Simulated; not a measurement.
# Te2F2, r2SCAN: a self-consistent calculation at fixed positions

Program: an electronic-structure code (development build), plane waves with its own PAW datasets. The cell is a known structure type with other elements put in, then strained and with its atoms displaced. It was generated, and needn't be a real material.

## Input

Lengths are in Å, energies in eV and positions fractional. Keys for the starting density, mixing and convergence are left out.

```yaml
crystal:
  lattice:
    - [-2.015557, 3.348369, 2.810866]
    - [4.032892, 0.037142, -0.042673]
    - [2.078109, 3.492665, -2.937577]
  atoms:
    - { symbol: Te, position: [0.266996, 0.95458, 0.27718] }
    - { symbol: Te, position: [0.760896, 0.981589, 0.75917] }
    - { symbol: F, position: [0.342448, 0.374216, 0.595239] }
    - { symbol: F, position: [0.615022, 0.652227, 0.349985] }
kpoints:
  mp_grid: { grid: [4, 6, 4], shift: [0.5, 0.0, 0.5] }
magnetization:
  spin_polarized: false
scf:
  occupations: { method: fermi_dirac }
  lower_state_search: "off"
hamiltonian:
  pseudopotentials: { kind: paw }
  xc: r2scan
basis:
  ecutwfc: 500
```

## Result

- Free energy: -15600.6665 eV per cell, -3900.1666 eV per atom (its zero depends on the PAW datasets)
- Energy extrapolated to zero smearing: -15600.6206 eV per cell
- Valence electrons: 46
- k-points at the start of the run: 48
- Spin: not polarised

Electrons near each atom are the smooth valence density's integral over a sphere (radii in Å: Te 1.40, F 0.96). The spheres may overlap, only waves up to 11 Å⁻¹ are summed, and the values aren't ionic charges.

| Atom | Electrons |
|---|---|
| Te 1 | 13.80 |
| Te 2 | 13.82 |
| F 3 | 6.78 |
| F 4 | 6.77 |

Long-wave Fourier components of the smooth valence density, as its integral over the cell times exp(-iG·r), in electrons:

| h k l | d, Å | Re | Im |
|---|---|---|---|
| 0 0 1 | 4.461 | -10.1 | -1.30 |
| 1 0 0 | 4.301 | -8.37 | -0.96 |
| 0 1 1 | 3.500 | 11.9 | 1.11 |
| 1 -1 0 | 3.446 | 9.03 | 2.95 |
| 1 0 1 | 3.418 | -9.33 | 7.49 |
| 1 -1 -1 | 3.325 | 11.7 | -3.84 |
| 0 1 0 | 3.260 | 12.3 | 4.54 |
| 1 0 -1 | 2.851 | 17.0 | 0.49 |
| 0 1 2 | 2.428 | -22.1 | -1.49 |
| 1 -1 1 | 2.367 | -19.4 | 3.27 |
| 1 1 1 | 2.351 | -19.6 | -1.15 |
| 2 -1 0 | 2.341 | -19.2 | 3.25 |
| 1 -1 -2 | 2.252 | 0.16 | -0.11 |
| 0 0 2 | 2.230 | -13.1 | 3.17 |

This state isn't known to be the ground state.
